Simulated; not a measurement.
# Br6Au2Rb2, r2SCAN: a self-consistent calculation at fixed positions

Program: an electronic-structure code (development build), plane waves with its own PAW datasets. The cell matches entry 1510367 of the Crystallography Open Database, at 1.010 times its volume per atom.

## Input

Lengths are in Å, energies in eV and positions fractional. Keys for the starting density, mixing and convergence are left out.

```yaml
crystal:
  lattice:
    - [-5.36986289, 3.63323415, 5.51530262]
    - [3.17774307, -3.63323415, 5.51530262]
    - [5.36986289, 3.63323415, -5.51530262]
  atoms:
    - { symbol: Br, position: [0.2923, 0.2137, 0.9214] }
    - { symbol: Br, position: [0.7077, 0.7863, 0.0786] }
    - { symbol: Au, position: [0.0, 0.0, 0.0] }
    - { symbol: Rb, position: [0.7662, 0.278, 0.5118] }
    - { symbol: Rb, position: [0.2338, 0.722, 0.4882] }
    - { symbol: Au, position: [0.5, 0.5, 0.0] }
    - { symbol: Br, position: [0.2797, 0.2502, 0.4435] }
    - { symbol: Br, position: [0.1933, 0.7498, 0.0295] }
    - { symbol: Br, position: [0.7203, 0.7498, 0.5565] }
    - { symbol: Br, position: [0.8067, 0.2502, 0.9705] }
kpoints:
  mp_grid: { grid: [3, 3, 4], shift: [0.5, 0.0, 0.0] }
magnetization:
  spin_polarized: false
scf:
  occupations: { method: fermi_dirac }
  lower_state_search: "off"
hamiltonian:
  pseudopotentials: { kind: paw }
  xc: r2scan
basis:
  ecutwfc: 500
```

## Result

- Free energy: -49649.6875 eV per cell, -4964.9687 eV per atom (its zero depends on the PAW datasets)
- Energy extrapolated to zero smearing: -49649.6861 eV per cell
- Valence electrons: 98
- k-points at the start of the run: 19
- Spin: not polarised

Electrons near each atom are the smooth valence density's integral over a sphere (radii in Å: Br 1.40, Au 1.40, Rb 1.40). The spheres may overlap, only waves up to 11 Å⁻¹ are summed, and the values aren't ionic charges.

| Atom | Electrons |
|---|---|
| Br 1 | 6.25 |
| Br 2 | 6.25 |
| Au 3 | 17.93 |
| Rb 4 | 7.44 |
| Rb 5 | 7.44 |
| Au 6 | 18.02 |
| Br 7 | 6.11 |
| Br 8 | 6.11 |
| Br 9 | 6.11 |
| Br 10 | 6.11 |

Long-wave Fourier components of the smooth valence density, as its integral over the cell times exp(-iG·r), in electrons:

| h k l | d, Å | Re | Im |
|---|---|---|---|
| 1 0 -1 | 7.406 | 3.65 | 0.00 |
| 0 1 -1 | 6.068 | 0.16 | 0.00 |
| 1 0 0 | 6.068 | 0.16 | 0.00 |
| 1 1 -1 | 5.515 | 28.2 | 0.00 |
| 0 0 1 | 5.491 | 28.9 | 0.00 |
| 1 -1 0 | 5.491 | 28.9 | 0.00 |
| 1 -1 -1 | 4.192 | 30.0 | 0.00 |
| 1 1 -2 | 4.166 | 36.9 | 0.00 |
| 2 0 -1 | 4.166 | 36.9 | 0.00 |
| 2 0 -2 | 3.703 | 9.10 | 0.00 |
| 1 1 0 | 3.664 | 28.6 | 0.00 |
| 0 2 -1 | 3.664 | 28.6 | 0.00 |
| 2 1 -2 | 3.638 | 23.1 | 0.00 |
| 1 0 -2 | 3.636 | -8.92 | 0.00 |

This state isn't known to be the ground state.
